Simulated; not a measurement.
# Li2Ba4Os2O12, PBE: a self-consistent calculation at fixed positions

Program: an electronic-structure code (development build), plane waves with its own PAW datasets. The cell is a slab in vacuum. It was generated, and needn't be a real material.

## Input

Lengths are in Å, energies in eV and positions fractional. Keys for the starting density, mixing and convergence are left out.

```yaml
crystal:
  lattice:
    - [5.443915, 0.0, 0.0]
    - [-2.757639, -5.060557, 0.0]
    - [0.0, 0.0, 17.885043]
  atoms:
    - { symbol: Li, position: [0.573553, 0.482146, 0.036488] }
    - { symbol: Li, position: [0.880811, 0.183313, 0.289883] }
    - { symbol: Ba, position: [0.567878, 0.498766, 0.228183] }
    - { symbol: Ba, position: [0.949298, 0.215336, 0.485907] }
    - { symbol: Ba, position: [0.841632, 0.123554, 0.085856] }
    - { symbol: Ba, position: [0.200337, 0.824782, 0.369667] }
    - { symbol: Os, position: [0.19002, 0.812992, 0.17188] }
    - { symbol: Os, position: [0.577601, 0.484198, 0.434955] }
    - { symbol: O, position: [0.52187, 0.965186, 0.223059] }
    - { symbol: O, position: [0.866023, 0.700575, 0.492137] }
    - { symbol: O, position: [0.084369, 0.997421, 0.231463] }
    - { symbol: O, position: [0.411317, 0.67727, 0.496978] }
    - { symbol: O, position: [0.957189, 0.693684, 0.086674] }
    - { symbol: O, position: [0.231777, 0.314029, 0.363969] }
    - { symbol: O, position: [0.368365, 0.648683, 0.103262] }
    - { symbol: O, position: [0.719642, 0.333551, 0.363393] }
    - { symbol: O, position: [0.357034, 0.079609, 0.113336] }
    - { symbol: O, position: [0.751404, 0.82363, 0.352178] }
    - { symbol: O, position: [0.093163, 0.510297, 0.234788] }
    - { symbol: O, position: [0.421399, 0.154333, 0.498164] }
kpoints:
  mp_grid: { grid: [4, 4, 1], shift: [0.5, 0.0, 0.0] }
magnetization:
  spin_polarized: false
scf:
  occupations: { method: fermi_dirac, width: 0.0231 }
  lower_state_search: "off"
hamiltonian:
  pseudopotentials: { kind: paw }
  xc: pbe
basis:
  ecutwfc: 420
```

## Result

- Free energy: -53788.6117 eV per cell, -2689.4306 eV per atom (its zero depends on the PAW datasets)
- Energy extrapolated to zero smearing: -53788.5987 eV per cell
- Valence electrons: 150
- k-points at the start of the run: 8
- Spin: not polarised

Electrons near each atom are the smooth valence density's integral over a sphere (radii in Å: Li 1.40, Ba 1.40, Os 1.40, O 0.95). The spheres may overlap, only waves up to 11 Å⁻¹ are summed, and the values aren't ionic charges.

| Atom | Electrons |
|---|---|
| Li 1 | 2.66 |
| Li 2 | 3.47 |
| Ba 3 | 7.43 |
| Ba 4 | 7.43 |
| Ba 5 | 7.37 |
| Ba 6 | 7.46 |
| Os 7 | 16.64 |
| Os 8 | 15.41 |
| O 9 | 5.73 |
| O 10 | 5.68 |
| O 11 | 5.74 |
| O 12 | 5.52 |
| O 13 | 5.67 |
| O 14 | 5.60 |
| O 15 | 5.63 |
| O 16 | 5.67 |
| O 17 | 5.88 |
| O 18 | 5.56 |
| O 19 | 5.68 |
| O 20 | 5.54 |

Long-wave Fourier components of the smooth valence density, as its integral over the cell times exp(-iG·r), in electrons:

| h k l | d, Å | Re | Im |
|---|---|---|---|
| 0 0 1 | 17.885 | -24.3 | -88.7 |
| 0 0 2 | 8.943 | 7.94 | -4.28 |
| 0 0 3 | 5.962 | -32.7 | -27.9 |
| 0 1 0 | 5.061 | -5.03 | 12.5 |
| 0 1 1 | 4.869 | 24.5 | 7.95 |
| 0 1 -1 | 4.869 | 3.01 | 10.9 |
| 1 -1 0 | 4.809 | 1.45 | -15.8 |
| 1 0 0 | 4.780 | -5.44 | -7.36 |
| 1 -1 1 | 4.644 | -26.0 | 5.95 |
| 1 -1 -1 | 4.644 | -5.21 | -2.56 |
| 1 0 1 | 4.618 | 0.00 | -11.3 |
| 1 0 -1 | 4.618 | 19.4 | -9.76 |
| 0 0 4 | 4.471 | 0.79 | 12.7 |
| 0 1 2 | 4.404 | 2.38 | -20.1 |

This state isn't known to be the ground state.
